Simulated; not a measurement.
# O4Al2Rb2, r2SCAN: a self-consistent calculation at fixed positions

Program: an electronic-structure code (development build), plane waves with its own PAW datasets. The cell is a known structure type with other elements put in, at an estimated volume. It was generated, and needn't be a real material.

## Input

Lengths are in Å, energies in eV and positions fractional. Keys for the starting density, mixing and convergence are left out.

```yaml
crystal:
  lattice:
    - [0.0, 3.961032, 3.961032]
    - [3.961032, 0.0, 3.961032]
    - [3.961032, 3.961032, 0.0]
  atoms:
    - { symbol: O, position: [0.125, 0.125, 0.125] }
    - { symbol: O, position: [0.625, 0.125, 0.125] }
    - { symbol: O, position: [0.125, 0.125, 0.625] }
    - { symbol: O, position: [0.125, 0.625, 0.125] }
    - { symbol: Al, position: [0.0, 0.0, 0.0] }
    - { symbol: Al, position: [0.25, 0.25, 0.25] }
    - { symbol: Rb, position: [0.5, 0.5, 0.5] }
    - { symbol: Rb, position: [0.75, 0.75, 0.75] }
kpoints:
  mp_grid: { grid: [4, 4, 4], shift: [0.0, 0.0, 0.0] }
magnetization:
  spin_polarized: false
scf:
  occupations: { method: fermi_dirac, width: 0.0245 }
  lower_state_search: "off"
hamiltonian:
  pseudopotentials: { kind: paw }
  xc: r2scan
basis:
  ecutwfc: 500
```

## Result

- Free energy: -9922.8073 eV per cell, -1240.3509 eV per atom (its zero depends on the PAW datasets)
- Energy extrapolated to zero smearing: -9922.8073 eV per cell
- Valence electrons: 48
- k-points at the start of the run: 8
- Spin: not polarised

Electrons near each atom are the smooth valence density's integral over a sphere (radii in Å: O 0.95, Al 1.40, Rb 1.40). The spheres may overlap, only waves up to 11 Å⁻¹ are summed, and the values aren't ionic charges.

| Atom | Electrons |
|---|---|
| O 1 | 5.89 |
| O 2 | 5.89 |
| O 3 | 5.89 |
| O 4 | 5.89 |
| Al 5 | 5.07 |
| Al 6 | 5.07 |
| Rb 7 | 7.47 |
| Rb 8 | 7.47 |

Long-wave Fourier components of the smooth valence density, as its integral over the cell times exp(-iG·r), in electrons:

| h k l | d, Å | Re | Im |
|---|---|---|---|
| 1 1 1 | 4.574 | 3.05 | 3.05 |
| 0 0 1 | 4.574 | 3.05 | -3.05 |
| 0 1 0 | 4.574 | 3.05 | -3.05 |
| 1 0 0 | 4.574 | 3.05 | -3.05 |
| 1 1 2 | 2.801 | 8.12 | 0.00 |
| 1 2 1 | 2.801 | 8.12 | 0.00 |
| 1 -1 0 | 2.801 | 8.12 | 0.00 |
| 2 1 1 | 2.801 | 8.12 | 0.00 |
| 0 1 -1 | 2.801 | 8.12 | 0.00 |
| 1 0 -1 | 2.801 | 8.12 | 0.00 |
| 0 1 2 | 2.389 | -8.23 | -8.23 |
| 0 2 1 | 2.389 | -8.23 | -8.23 |
| 1 0 2 | 2.389 | -8.23 | -8.23 |
| 1 -1 1 | 2.389 | -8.23 | 8.23 |

This state isn't known to be the ground state.
